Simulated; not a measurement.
# CuLa, r2SCAN: a self-consistent calculation at fixed positions

Program: an electronic-structure code (development build), plane waves with its own PAW datasets. The cell is a known structure type with other elements put in, at an estimated volume. It was generated, and needn't be a real material.

## Input

Lengths are in Å, energies in eV and positions fractional. Keys for the starting density, mixing and convergence are left out.

```yaml
crystal:
  lattice:
    - [0.0, 2.689948, 2.689948]
    - [2.689948, 0.0, 2.689948]
    - [2.689948, 2.689948, 0.0]
  atoms:
    - { symbol: Cu, position: [0.5, 0.5, 0.5] }
    - { symbol: La, position: [0.0, 0.0, 0.0] }
kpoints:
  mp_grid: { grid: [6, 6, 6], shift: [0.0, 0.0, 0.0] }
magnetization:
  spin_polarized: false
scf:
  occupations: { method: gaussian, width: 0.0174 }
  lower_state_search: "off"
hamiltonian:
  pseudopotentials: { kind: paw }
  xc: r2scan
basis:
  ecutwfc: 500
```

## Result

- Free energy: -12894.5412 eV per cell, -6447.2706 eV per atom (its zero depends on the PAW datasets)
- Energy extrapolated to zero smearing: -12894.5410 eV per cell
- Valence electrons: 30
- k-points at the start of the run: 16
- Spin: not polarised

Electrons near each atom are the smooth valence density's integral over a sphere (radii in Å: Cu 1.40, La 1.40). The spheres may overlap, only waves up to 11 Å⁻¹ are summed, and the values aren't ionic charges.

| Atom | Electrons |
|---|---|
| Cu 1 | 19.05 |
| La 2 | 8.63 |

Long-wave Fourier components of the smooth valence density, as the integral over the cell of the density times exp(-iG·r), in electrons:

| h k l | d, Å | Re | Im |
|---|---|---|---|
| 0 0 1 | 3.106 | -10.6 | 0.00 |
| 0 1 0 | 3.106 | -10.6 | 0.00 |
| 1 0 0 | 3.106 | -10.6 | 0.00 |
| 1 1 1 | 3.106 | -10.6 | 0.00 |
| 0 1 1 | 2.690 | 17.1 | 0.00 |
| 1 0 1 | 2.690 | 17.1 | 0.00 |
| 1 1 0 | 2.690 | 17.1 | 0.00 |
| 0 1 -1 | 1.902 | 11.9 | 0.00 |
| 1 0 -1 | 1.902 | 11.9 | 0.00 |
| 1 1 2 | 1.902 | 11.9 | 0.00 |
| 1 2 1 | 1.902 | 11.9 | 0.00 |
| 1 -1 0 | 1.902 | 11.9 | 0.00 |
| 2 1 1 | 1.902 | 11.9 | 0.00 |
| 2 2 1 | 1.622 | -8.96 | 0.00 |

This state isn't known to be the ground state.
